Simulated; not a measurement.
# CsZn4As3, a composed functional: a self-consistent calculation at fixed positions

Program: an electronic-structure code (development build), plane waves with its own PAW datasets. The cell is strained, with displaced atoms. It was generated, and needn't be a real material.

## Input

Lengths are in Å, energies in eV and positions fractional. Keys for the starting density, mixing and convergence are left out.

```yaml
crystal:
  lattice:
    - [4.134215, -0.022463, 0.024928]
    - [-0.022463, 4.182862, 0.005388]
    - [0.063058, 0.013631, 10.484522]
  atoms:
    - { symbol: Cs, position: [0.997744, 0.957398, 0.495569] }
    - { symbol: Zn, position: [0.061613, 0.513338, 0.158283] }
    - { symbol: Zn, position: [0.437156, 0.984938, 0.143815] }
    - { symbol: Zn, position: [0.963302, 0.501909, 0.85414] }
    - { symbol: Zn, position: [0.539913, 0.064374, 0.838818] }
    - { symbol: As, position: [0.530949, 0.486281, 0.284654] }
    - { symbol: As, position: [0.507385, 0.528972, 0.703902] }
    - { symbol: As, position: [0.994309, 0.951688, 0.007757] }
kpoints:
  mp_grid: { grid: [4, 4, 2], shift: [0.0, 0.0, 0.5] }
magnetization:
  spin_polarized: false
scf:
  occupations: { method: cold, width: 0.0244 }
  lower_state_search: "off"
hamiltonian:
  pseudopotentials: { kind: paw }
  xc: { exchange: pbe, correlation: lda }
basis:
  ecutwfc: 420
```

## Result

- Free energy: -33823.7464 eV per cell, -4227.9683 eV per atom (its zero depends on the PAW datasets)
- Energy extrapolated to zero smearing: -33823.7464 eV per cell
- Valence electrons: 102
- k-points at the start of the run: 16
- Spin: not polarised

Electrons near each atom are the smooth valence density's integral over a sphere (radii in Å: Cs 1.40, Zn 1.40, As 1.40). The spheres may overlap, only waves up to 11 Å⁻¹ are summed, and the values aren't ionic charges.

| Atom | Electrons |
|---|---|
| Cs 1 | 6.72 |
| Zn 2 | 11.47 |
| Zn 3 | 11.44 |
| Zn 4 | 11.32 |
| Zn 5 | 11.27 |
| As 6 | 14.22 |
| As 7 | 14.17 |
| As 8 | 14.35 |

Long-wave Fourier components of the smooth valence density, as its integral over the cell times exp(-iG·r), in electrons:

| h k l | d, Å | Re | Im |
|---|---|---|---|
| 0 0 1 | 10.484 | 25.7 | -0.99 |
| 0 0 2 | 5.242 | -17.8 | -2.79 |
| 0 1 0 | 4.183 | -8.58 | 4.08 |
| 1 0 0 | 4.134 | -6.98 | 0.61 |
| 0 1 1 | 3.889 | 13.8 | 1.08 |
| 0 1 -1 | 3.881 | 10.5 | 0.97 |
| 1 0 1 | 3.862 | 5.24 | -3.54 |
| 1 0 -1 | 3.830 | 21.0 | -0.33 |
| 0 0 3 | 3.495 | -12.4 | -1.13 |
| 0 1 2 | 3.274 | 38.5 | 3.03 |
| 0 1 -2 | 3.265 | 26.1 | 5.62 |
| 1 0 2 | 3.265 | 22.0 | 0.44 |
| 1 0 -2 | 3.227 | 43.1 | -2.80 |
| 1 -1 0 | 2.956 | -0.27 | -8.13 |

This state isn't known to be the ground state.
